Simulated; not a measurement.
# Mn2Te2S, r2SCAN: a self-consistent calculation at fixed positions

Program: an electronic-structure code (development build), plane waves with its own PAW datasets. The cell is a known structure type with other elements put in, then strained and with its atoms displaced. It was generated, and needn't be a real material.

## Input

Lengths are in Å, energies in eV and positions fractional. Keys for the starting density, mixing and convergence are left out.

```yaml
crystal:
  lattice:
    - [3.802289, 0.062736, 0.034749]
    - [-1.846814, 3.330828, -0.039701]
    - [-1.801885, 1.029157, 9.580236]
  atoms:
    - { symbol: Mn, position: [0.098539, 0.873501, 0.323527], spin: 4.5 }
    - { symbol: Mn, position: [0.88773, 0.097226, 0.676175], spin: -4.5 }
    - { symbol: Te, position: [0.699721, 0.295847, 0.150721] }
    - { symbol: Te, position: [0.299527, 0.728969, 0.859384] }
    - { symbol: S, position: [0.507558, 0.512799, 0.496434] }
kpoints:
  mp_grid: { grid: [5, 5, 2], shift: [0.0, 0.0, 0.0] }
magnetization:
  spin_polarized: true
scf:
  occupations: { method: fermi_dirac }
hamiltonian:
  pseudopotentials: { kind: paw }
  xc: r2scan
basis:
  ecutwfc: 500
```

## Result

- Free energy: -22705.9222 eV per cell, -4541.1844 eV per atom (its zero depends on the PAW datasets)
- Energy extrapolated to zero smearing: -22705.8941 eV per cell
- Valence electrons: 68
- k-points at the start of the run: 26
- Spin: collinear
- Total spin moment of the cell: about -8.1 μB

Electrons near each atom are the smooth valence density's integral over a sphere (radii in Å: Mn 1.40, Te 1.40, S 1.32). The spheres may overlap, only waves up to 11 Å⁻¹ are summed, and the values aren't ionic charges. The spin moments are the program's own, from other spheres that don't overlap.

| Atom | Electrons | Spin moment, μB |
|---|---|---|
| Mn 1 | 13.87 | -4.19 |
| Mn 2 | 13.79 | -4.28 |
| Te 3 | 14.10 | 0.25 |
| Te 4 | 14.07 | 0.27 |
| S 5 | 5.25 | 0.01 |

Long-wave Fourier components of the smooth valence density, as its integral over the cell times exp(-iG·r), in electrons:

| h k l | d, Å | Re | Im |
|---|---|---|---|
| 0 0 1 | 9.603 | 0.01 | -0.72 |
| 0 0 2 | 4.802 | -17.3 | 0.60 |
| 0 1 0 | 3.343 | 9.24 | 2.13 |
| 1 0 0 | 3.337 | 7.78 | 0.88 |
| 0 1 1 | 3.263 | -9.90 | 2.28 |
| 1 0 -1 | 3.262 | -11.6 | -0.67 |
| 1 -1 -1 | 3.234 | 11.3 | -1.17 |
| 0 0 3 | 3.201 | -0.24 | 1.60 |
| 1 -1 0 | 3.197 | -9.80 | -1.50 |
| 0 1 -1 | 3.061 | -3.92 | -2.63 |
| 1 0 1 | 3.052 | -5.17 | -1.23 |
| 1 -1 -2 | 2.948 | -2.92 | 2.79 |
| 1 0 -2 | 2.888 | -37.0 | -1.58 |
| 0 1 2 | 2.886 | -37.9 | 0.51 |

This state isn't known to be the ground state.
